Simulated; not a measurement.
# Br6Ti2Rb2, a composed functional: a self-consistent calculation at fixed positions

Program: an electronic-structure code (development build), plane waves with its own PAW datasets. The cell is a known structure type with other elements put in, at an estimated volume. It was generated, and needn't be a real material.

## Input

Lengths are in Å, energies in eV and positions fractional. Keys for the starting density, mixing and convergence are left out.

```yaml
crystal:
  lattice:
    - [3.808967, 6.597323, 0.0]
    - [-3.808967, 6.597323, 0.0]
    - [0.0, 0.0, 6.325392]
  atoms:
    - { symbol: Br, position: [0.163, 0.163, 0.25] }
    - { symbol: Br, position: [0.837, 0.326, 0.75] }
    - { symbol: Br, position: [0.674, 0.163, 0.25] }
    - { symbol: Br, position: [0.837, 0.837, 0.75] }
    - { symbol: Br, position: [0.163, 0.674, 0.25] }
    - { symbol: Br, position: [0.326, 0.837, 0.75] }
    - { symbol: Ti, position: [0.0, 0.0, 0.0] }
    - { symbol: Ti, position: [0.0, 0.0, 0.5] }
    - { symbol: Rb, position: [0.3333, 0.3334, 0.75] }
    - { symbol: Rb, position: [0.6666, 0.6667, 0.25] }
kpoints:
  mp_grid: { grid: [3, 3, 3], shift: [0.0, 0.0, 0.5] }
magnetization:
  spin_polarized: false
scf:
  occupations: { method: gaussian, width: 0.0782 }
  lower_state_search: "off"
hamiltonian:
  pseudopotentials: { kind: paw }
  xc: { exchange: b88, correlation: lda }
basis:
  ecutwfc: 420
```

## Result

- Free energy: -28722.5836 eV per cell, -2872.2584 eV per atom (its zero depends on the PAW datasets)
- Energy extrapolated to zero smearing: -28722.5416 eV per cell
- Valence electrons: 84
- k-points at the start of the run: 8
- Spin: not polarised

Electrons near each atom are the smooth valence density's integral over a sphere (radii in Å: Br 1.40, Ti 1.40, Rb 1.40). The spheres may overlap, only waves up to 11 Å⁻¹ are summed, and the values aren't ionic charges.

| Atom | Electrons |
|---|---|
| Br 1 | 6.17 |
| Br 2 | 6.17 |
| Br 3 | 6.17 |
| Br 4 | 6.17 |
| Br 5 | 6.17 |
| Br 6 | 6.17 |
| Ti 7 | 10.79 |
| Ti 8 | 10.79 |
| Rb 9 | 7.44 |
| Rb 10 | 7.44 |

Long-wave Fourier components of the smooth valence density, as its integral over the cell times exp(-iG·r), in electrons:

| h k l | d, Å | Re | Im |
|---|---|---|---|
| 1 0 0 | 6.597 | 20.6 | 0.00 |
| 0 1 0 | 6.597 | 20.6 | 0.00 |
| 1 1 0 | 6.597 | 20.6 | 0.00 |
| 0 1 1 | 4.566 | 2.56 | 0.00 |
| 0 1 -1 | 4.566 | -2.56 | 0.00 |
| 1 0 1 | 4.566 | 2.56 | 0.00 |
| 1 0 -1 | 4.566 | -2.56 | 0.00 |
| 1 1 1 | 4.566 | -2.57 | 0.00 |
| 1 1 -1 | 4.566 | 2.57 | 0.00 |
| 1 -1 0 | 3.809 | 19.6 | 0.01 |
| 2 1 0 | 3.809 | 19.6 | 0.00 |
| 1 2 0 | 3.809 | 19.6 | 0.00 |
| 2 0 0 | 3.299 | 0.94 | 0.00 |
| 0 2 0 | 3.299 | 0.94 | 0.00 |

This state isn't known to be the ground state.
